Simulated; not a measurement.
# SHf, PBE: a self-consistent calculation at fixed positions

Program: an electronic-structure code (development build), plane waves with its own PAW datasets. The cell is a known structure type with other elements put in, then strained and with its atoms displaced. It was generated, and needn't be a real material.

## Input

Lengths are in Å, energies in eV and positions fractional. Keys for the starting density, mixing and convergence are left out.

```yaml
crystal:
  lattice:
    - [0.033855, 2.641341, 2.657369]
    - [2.687229, 0.019617, 2.671607]
    - [2.611689, 2.580039, 0.095156]
  atoms:
    - { symbol: S, position: [0.42454, 0.472351, 0.514783] }
    - { symbol: Hf, position: [0.982159, 0.033143, 0.021168] }
kpoints:
  mp_grid: { grid: [6, 6, 6], shift: [0.5, 0.0, 0.5] }
magnetization:
  spin_polarized: false
scf:
  occupations: { method: fermi_dirac }
  lower_state_search: "off"
hamiltonian:
  pseudopotentials: { kind: paw }
  xc: pbe
basis:
  ecutwfc: 420
```

## Result

- Free energy: -16625.1706 eV per cell, -8312.5853 eV per atom (its zero depends on the PAW datasets)
- Energy extrapolated to zero smearing: -16625.1495 eV per cell
- Valence electrons: 32
- k-points at the start of the run: 108
- Spin: not polarised

Electrons near each atom are the smooth valence density's integral over a sphere (radii in Å: S 1.32, Hf 1.40). The spheres may overlap, only waves up to 11 Å⁻¹ are summed, and the values aren't ionic charges.

| Atom | Electrons |
|---|---|
| S 1 | 5.78 |
| Hf 2 | 24.22 |

Long-wave Fourier components of the smooth valence density, as its integral over the cell times exp(-iG·r), in electrons:

| h k l | d, Å | Re | Im |
|---|---|---|---|
| 1 1 1 | 3.078 | 14.9 | -5.58 |
| 0 1 0 | 3.047 | 14.5 | -4.16 |
| 1 0 0 | 3.026 | 15.0 | 0.68 |
| 0 0 1 | 2.932 | 14.4 | -2.04 |
| 0 1 1 | 2.631 | 16.9 | -5.15 |
| 1 1 0 | 2.614 | 17.2 | -0.34 |
| 1 0 1 | 2.600 | 17.5 | 0.39 |
| 1 2 1 | 1.895 | 10.7 | -4.34 |
| 2 1 1 | 1.873 | 11.4 | -0.77 |
| 1 -1 0 | 1.865 | 11.1 | 3.68 |
| 1 1 2 | 1.834 | 10.7 | -3.60 |
| 1 0 -1 | 1.817 | 10.8 | 2.87 |
| 0 1 -1 | 1.815 | 11.1 | -0.66 |
| 2 2 1 | 1.607 | 8.44 | -2.88 |

This state isn't known to be the ground state.
